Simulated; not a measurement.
# W4BeAl3B4, r2SCAN: a self-consistent calculation at fixed positions

Program: an electronic-structure code (development build), plane waves with its own PAW datasets. The cell is a crystal's, with a point defect. It was generated, and needn't be a real material.

## Input

Lengths are in Å, energies in eV and positions fractional. Keys for the starting density, mixing and convergence are left out.

```yaml
crystal:
  lattice:
    - [3.093907, -0.070892, 0.00342]
    - [1.697595, -6.856199, -2.909276]
    - [-0.006628, 0.059952, -5.956351]
  atoms:
    - { symbol: W, position: [0.953914, 0.191691, 0.280626] }
    - { symbol: W, position: [0.981367, 0.166385, 0.760033] }
    - { symbol: W, position: [0.103279, 0.806687, 0.24021] }
    - { symbol: W, position: [0.10391, 0.833338, 0.72005] }
    - { symbol: Be, position: [0.290911, 0.412798, 0.417071] }
    - { symbol: Al, position: [0.278358, 0.437099, 0.911327] }
    - { symbol: Al, position: [0.708684, 0.596161, 0.085184] }
    - { symbol: Al, position: [0.718102, 0.586259, 0.583869] }
    - { symbol: B, position: [0.504924, 0.067677, 0.111536] }
    - { symbol: B, position: [0.450962, 0.069308, 0.575034] }
    - { symbol: B, position: [0.495824, 0.92735, 0.435684] }
    - { symbol: B, position: [0.506813, 0.933193, 0.902081] }
kpoints:
  mp_grid: { grid: [6, 3, 3], shift: [0.5, 0.5, 0.5] }
magnetization:
  spin_polarized: false
scf:
  occupations: { method: fermi_dirac, width: 0.0684 }
  lower_state_search: "off"
hamiltonian:
  pseudopotentials: { kind: paw }
  xc: r2scan
basis:
  ecutwfc: 500
```

## Result

- Free energy: -43929.3434 eV per cell, -3660.7786 eV per atom (its zero depends on the PAW datasets)
- Energy extrapolated to zero smearing: -43929.3276 eV per cell
- Valence electrons: 79
- k-points at the start of the run: 27
- Spin: not polarised

Electrons near each atom are the smooth valence density's integral over a sphere (radii in Å: W 1.40, Be 1.31, Al 1.40, B 1.15). The spheres may overlap, only waves up to 11 Å⁻¹ are summed, and the values aren't ionic charges.

| Atom | Electrons |
|---|---|
| W 1 | 13.05 |
| W 2 | 13.13 |
| W 3 | 12.95 |
| W 4 | 13.34 |
| Be 5 | 2.22 |
| Al 6 | 2.75 |
| Al 7 | 2.88 |
| Al 8 | 2.84 |
| B 9 | 3.34 |
| B 10 | 4.06 |
| B 11 | 3.83 |
| B 12 | 3.71 |

Long-wave Fourier components of the smooth valence density, as its integral over the cell times exp(-iG·r), in electrons:

| h k l | d, Å | Re | Im |
|---|---|---|---|
| 0 1 0 | 6.844 | 23.0 | 0.83 |
| 0 0 1 | 5.501 | -3.12 | 0.25 |
| 0 1 1 | 5.422 | -1.95 | 3.32 |
| 0 1 -1 | 3.657 | -1.48 | -2.29 |
| 0 2 1 | 3.588 | 1.00 | 4.10 |
| 0 2 0 | 3.422 | -15.1 | -0.39 |
| 1 1 0 | 3.045 | 16.4 | -5.53 |
| 1 0 0 | 2.987 | 20.2 | -6.59 |
| 0 1 2 | 2.978 | -5.31 | -0.38 |
| 0 0 2 | 2.751 | -22.6 | 0.01 |
| 1 0 -1 | 2.746 | -2.38 | 0.50 |
| 1 1 1 | 2.742 | 0.68 | 1.15 |
| 0 2 2 | 2.711 | 18.0 | 0.08 |
| 1 2 0 | 2.615 | -8.59 | 0.81 |

This state isn't known to be the ground state.
